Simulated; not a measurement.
# VPd2, PBE: a self-consistent calculation at fixed positions

Program: an electronic-structure code (development build), plane waves with its own PAW datasets. The cell is a slab in vacuum. It was generated, and needn't be a real material.

## Input

Lengths are in Å, energies in eV and positions fractional. Keys for the starting density, mixing and convergence are left out.

```yaml
crystal:
  lattice:
    - [2.752606, 0.0, 0.0]
    - [-0.070304, -3.804603, 0.0]
    - [0.0, 0.0, 12.109571]
  atoms:
    - { symbol: V, position: [0.268469, 0.222465, 0.168973] }
    - { symbol: Pd, position: [0.794232, 0.725075, 0.065746] }
    - { symbol: Pd, position: [0.683013, 0.754918, 0.281607] }
kpoints:
  mp_grid: { grid: [6, 5, 1], shift: [0.5, 0.0, 0.0] }
magnetization:
  spin_polarized: false
scf:
  occupations: { method: gaussian, width: 0.0411 }
  lower_state_search: "off"
hamiltonian:
  pseudopotentials: { kind: paw }
  xc: pbe
basis:
  ecutwfc: 420
```

## Result

- Free energy: -16856.2270 eV per cell, -5618.7423 eV per atom (its zero depends on the PAW datasets)
- Energy extrapolated to zero smearing: -16856.2212 eV per cell
- Valence electrons: 49
- k-points at the start of the run: 15
- Spin: not polarised

Electrons near each atom are the smooth valence density's integral over a sphere (radii in Å: V 1.40, Pd 1.40). The spheres may overlap, only waves up to 11 Å⁻¹ are summed, and the values aren't ionic charges.

| Atom | Electrons |
|---|---|
| V 1 | 12.11 |
| Pd 2 | 17.29 |
| Pd 3 | 17.26 |

Long-wave Fourier components of the smooth valence density, as the integral over the cell of the density times exp(-iG·r), in electrons:

| h k l | d, Å | Re | Im |
|---|---|---|---|
| 0 0 1 | 12.110 | 18.7 | -35.1 |
| 0 0 2 | 6.055 | -9.93 | -15.3 |
| 0 0 3 | 4.037 | 2.38 | -1.19 |
| 0 1 0 | 3.805 | -0.02 | 17.5 |
| 0 1 1 | 3.630 | 9.01 | 3.90 |
| 0 1 -1 | 3.630 | -11.4 | 5.88 |
| 0 1 2 | 3.221 | -5.44 | 1.61 |
| 0 1 -2 | 3.221 | 0.57 | 1.03 |
| 0 0 4 | 3.027 | 3.49 | -12.5 |
| 0 1 3 | 2.769 | -0.22 | 19.1 |
| 0 1 -3 | 2.769 | -3.16 | 15.2 |
| 1 0 0 | 2.752 | -2.35 | 12.5 |
| 1 0 1 | 2.684 | 10.0 | 7.58 |
| 1 0 -1 | 2.684 | -3.94 | -0.07 |

This state isn't known to be the ground state.
